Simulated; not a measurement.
# Ge2Cl6Rb2, PBEsol: a self-consistent calculation at fixed positions

Program: an electronic-structure code (development build), plane waves with its own PAW datasets. The cell matches entry 7221358 of the Crystallography Open Database, at 0.985 times its volume per atom.

## Input

Lengths are in Å, energies in eV and positions fractional. Keys for the starting density, mixing and convergence are left out.

```yaml
crystal:
  lattice:
    - [7.948137, 0.0, 0.0]
    - [0.0, 6.906362, 0.0]
    - [-1.623607, 0.0, 5.537955]
  atoms:
    - { symbol: Ge, position: [0.1205, 0.25, 0.0738] }
    - { symbol: Ge, position: [0.8795, 0.75, 0.9262] }
    - { symbol: Cl, position: [0.1256, 0.25, 0.6761] }
    - { symbol: Cl, position: [0.8744, 0.75, 0.3239] }
    - { symbol: Cl, position: [0.3233, 0.0062, 0.1878] }
    - { symbol: Cl, position: [0.6767, 0.5062, 0.8122] }
    - { symbol: Cl, position: [0.6767, 0.9938, 0.8122] }
    - { symbol: Cl, position: [0.3233, 0.4938, 0.1878] }
    - { symbol: Rb, position: [0.7057, 0.25, 0.3257] }
    - { symbol: Rb, position: [0.2943, 0.75, 0.6743] }
kpoints:
  mp_grid: { grid: [3, 3, 3], shift: [0.5, 0.0, 0.5] }
magnetization:
  spin_polarized: false
scf:
  occupations: { method: methfessel_paxton, width: 0.2725 }
  lower_state_search: "off"
hamiltonian:
  pseudopotentials: { kind: paw }
  xc: pbesol
basis:
  ecutwfc: 420
```

## Result

- Free energy: -21318.8587 eV per cell, -2131.8859 eV per atom (its zero depends on the PAW datasets)
- Energy extrapolated to zero smearing: -21318.8587 eV per cell
- Valence electrons: 88
- k-points at the start of the run: 10
- Spin: not polarised

Electrons near each atom are the smooth valence density's integral over a sphere (radii in Å: Ge 1.40, Cl 1.28, Rb 1.40). The spheres may overlap, only waves up to 11 Å⁻¹ are summed, and the values aren't ionic charges.

| Atom | Electrons |
|---|---|
| Ge 1 | 12.83 |
| Ge 2 | 12.83 |
| Cl 3 | 6.21 |
| Cl 4 | 6.21 |
| Cl 5 | 6.22 |
| Cl 6 | 6.22 |
| Cl 7 | 6.22 |
| Cl 8 | 6.22 |
| Rb 9 | 7.44 |
| Rb 10 | 7.44 |

Long-wave Fourier components of the smooth valence density, as its integral over the cell times exp(-iG·r), in electrons:

| h k l | d, Å | Re | Im |
|---|---|---|---|
| 1 0 0 | 7.627 | 12.2 | 0.00 |
| 0 0 1 | 5.538 | 19.1 | 0.00 |
| 1 0 -1 | 5.236 | 17.3 | 0.00 |
| 1 1 0 | 5.119 | -12.3 | 0.00 |
| 1 -1 0 | 5.119 | 12.3 | 0.00 |
| 0 1 1 | 4.321 | -12.3 | 0.00 |
| 0 1 -1 | 4.321 | 12.3 | 0.00 |
| 1 1 -1 | 4.172 | -17.9 | 0.00 |
| 1 -1 -1 | 4.172 | 17.9 | 0.00 |
| 1 0 1 | 3.980 | 2.46 | 0.00 |
| 2 0 0 | 3.814 | -19.0 | 0.00 |
| 2 0 -1 | 3.658 | -5.50 | 0.00 |
| 0 2 0 | 3.453 | -22.0 | 0.00 |
| 1 1 1 | 3.449 | -13.2 | 0.00 |

This state isn't known to be the ground state.
